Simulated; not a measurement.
# Tl4O2, r2SCAN: a self-consistent calculation at fixed positions

Program: an electronic-structure code (development build), plane waves with its own PAW datasets. The cell is disordered. It was generated, and needn't be a real material.

## Input

Lengths are in Å, energies in eV and positions fractional. Keys for the starting density, mixing and convergence are left out.

```yaml
crystal:
  lattice:
    - [6.015687, -0.154638, 0.468316]
    - [-0.286311, 5.068343, 0.306479]
    - [-1.738508, -1.595861, 4.833564]
  atoms:
    - { symbol: Tl, position: [0.622999, 0.237134, 0.073996] }
    - { symbol: Tl, position: [0.412285, 0.487496, 0.570356] }
    - { symbol: Tl, position: [0.821091, 0.929011, 0.539429] }
    - { symbol: Tl, position: [0.054671, 0.574554, 0.952014] }
    - { symbol: O, position: [0.057632, 0.109414, 0.212484] }
    - { symbol: O, position: [0.26636, 0.963124, 0.52459] }
kpoints:
  mp_grid: { grid: [3, 4, 4], shift: [0.5, 0.0, 0.5] }
magnetization:
  spin_polarized: false
scf:
  occupations: { method: fermi_dirac }
  lower_state_search: "off"
hamiltonian:
  pseudopotentials: { kind: paw }
  xc: r2scan
basis:
  ecutwfc: 500
```

## Result

- Free energy: -46966.1763 eV per cell, -7827.6960 eV per atom (its zero depends on the PAW datasets)
- Energy extrapolated to zero smearing: -46966.1209 eV per cell
- Valence electrons: 64
- k-points at the start of the run: 24
- Spin: not polarised

Electrons near each atom are the smooth valence density's integral over a sphere (radii in Å: Tl 1.40, O 0.95). The spheres may overlap, only waves up to 11 Å⁻¹ are summed, and the values aren't ionic charges.

| Atom | Electrons |
|---|---|
| Tl 1 | 11.18 |
| Tl 2 | 11.17 |
| Tl 3 | 11.16 |
| Tl 4 | 11.14 |
| O 5 | 5.36 |
| O 6 | 5.36 |

Long-wave Fourier components of the smooth valence density, as the integral over the cell of the density times exp(-iG·r), in electrons:

| h k l | d, Å | Re | Im |
|---|---|---|---|
| 1 0 0 | 5.795 | 2.59 | 0.19 |
| 0 0 1 | 5.049 | -4.45 | 0.79 |
| 0 1 0 | 4.909 | 0.67 | -4.17 |
| 1 0 -1 | 4.447 | 4.65 | 5.63 |
| 0 1 -1 | 4.065 | -1.49 | -1.59 |
| 1 -1 0 | 4.033 | 2.59 | -0.60 |
| 1 1 0 | 3.512 | 9.18 | 15.5 |
| 1 1 -1 | 3.500 | -0.24 | 6.28 |
| 1 0 1 | 3.382 | 8.73 | 1.69 |
| 1 -1 1 | 3.179 | -22.9 | -7.97 |
| 0 1 1 | 3.147 | -16.9 | -14.2 |
| 1 -1 -1 | 3.123 | -18.1 | -7.82 |
| 2 0 0 | 2.898 | 3.23 | -1.77 |
| 2 0 -1 | 2.869 | 19.6 | -19.5 |

This state isn't known to be the ground state.
